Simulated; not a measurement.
# Rb2TeCl6C, LDA: a self-consistent calculation at fixed positions

Program: an electronic-structure code (development build), plane waves with its own PAW datasets. The cell is a crystal's, with a point defect. It was generated, and needn't be a real material.

## Input

Lengths are in Å, energies in eV and positions fractional. Keys for the starting density, mixing and convergence are left out.

```yaml
crystal:
  lattice:
    - [0.128826, 5.158308, 5.237626]
    - [5.256419, 0.136124, 5.230328]
    - [5.289324, 5.183914, 0.103219]
  atoms:
    - { symbol: Rb, position: [0.232724, 0.242703, 0.261455] }
    - { symbol: Rb, position: [0.732067, 0.764382, 0.743843] }
    - { symbol: Te, position: [0.995802, 0.00105, 0.025478] }
    - { symbol: Cl, position: [0.770945, 0.249242, 0.214315] }
    - { symbol: Cl, position: [0.254545, 0.762332, 0.23604] }
    - { symbol: Cl, position: [0.240697, 0.784263, 0.73677] }
    - { symbol: Cl, position: [0.746781, 0.230367, 0.788803] }
    - { symbol: Cl, position: [0.243111, 0.235059, 0.752862] }
    - { symbol: Cl, position: [0.771268, 0.765577, 0.246299] }
    - { symbol: C, position: [0.475263, 0.512452, 0.516312] }
kpoints:
  mp_grid: { grid: [3, 3, 3], shift: [0.0, 0.5, 0.5] }
magnetization:
  spin_polarized: false
scf:
  occupations: { method: fermi_dirac }
  lower_state_search: "off"
hamiltonian:
  pseudopotentials: { kind: paw }
  xc: lda
basis:
  ecutwfc: 420
```

## Result

- Free energy: -19679.2291 eV per cell, -1967.9229 eV per atom (its zero depends on the PAW datasets)
- Energy extrapolated to zero smearing: -19679.1810 eV per cell
- Valence electrons: 80
- k-points at the start of the run: 14
- Spin: not polarised

Electrons near each atom are the smooth valence density's integral over a sphere (radii in Å: Rb 1.40, Te 1.40, Cl 1.28, C 1.06). The spheres may overlap, only waves up to 11 Å⁻¹ are summed, and the values aren't ionic charges.

| Atom | Electrons |
|---|---|
| Rb 1 | 7.41 |
| Rb 2 | 7.41 |
| Te 3 | 14.27 |
| Cl 4 | 6.26 |
| Cl 5 | 6.20 |
| Cl 6 | 6.13 |
| Cl 7 | 6.17 |
| Cl 8 | 6.17 |
| Cl 9 | 6.21 |
| C 10 | 2.93 |

Long-wave Fourier components of the smooth valence density, as its integral over the cell times exp(-iG·r), in electrons:

| h k l | d, Å | Re | Im |
|---|---|---|---|
| 1 1 1 | 6.105 | 13.2 | -1.80 |
| 0 0 1 | 5.945 | 12.0 | -1.63 |
| 1 0 0 | 5.906 | 11.8 | -0.33 |
| 0 1 0 | 5.893 | 14.5 | 0.05 |
| 0 1 1 | 5.206 | 14.0 | -3.31 |
| 1 1 0 | 5.181 | 14.1 | -1.53 |
| 1 0 1 | 5.100 | 14.0 | -1.03 |
| 1 2 1 | 3.706 | 15.2 | -0.41 |
| 1 1 2 | 3.701 | 14.8 | -3.56 |
| 2 1 1 | 3.674 | 14.8 | 2.09 |
| 1 0 -1 | 3.640 | 14.5 | 6.60 |
| 0 1 -1 | 3.597 | 14.5 | -1.39 |
| 1 -1 0 | 3.588 | 14.6 | 1.51 |
| 1 2 2 | 3.182 | 7.81 | -2.79 |

This state isn't known to be the ground state.
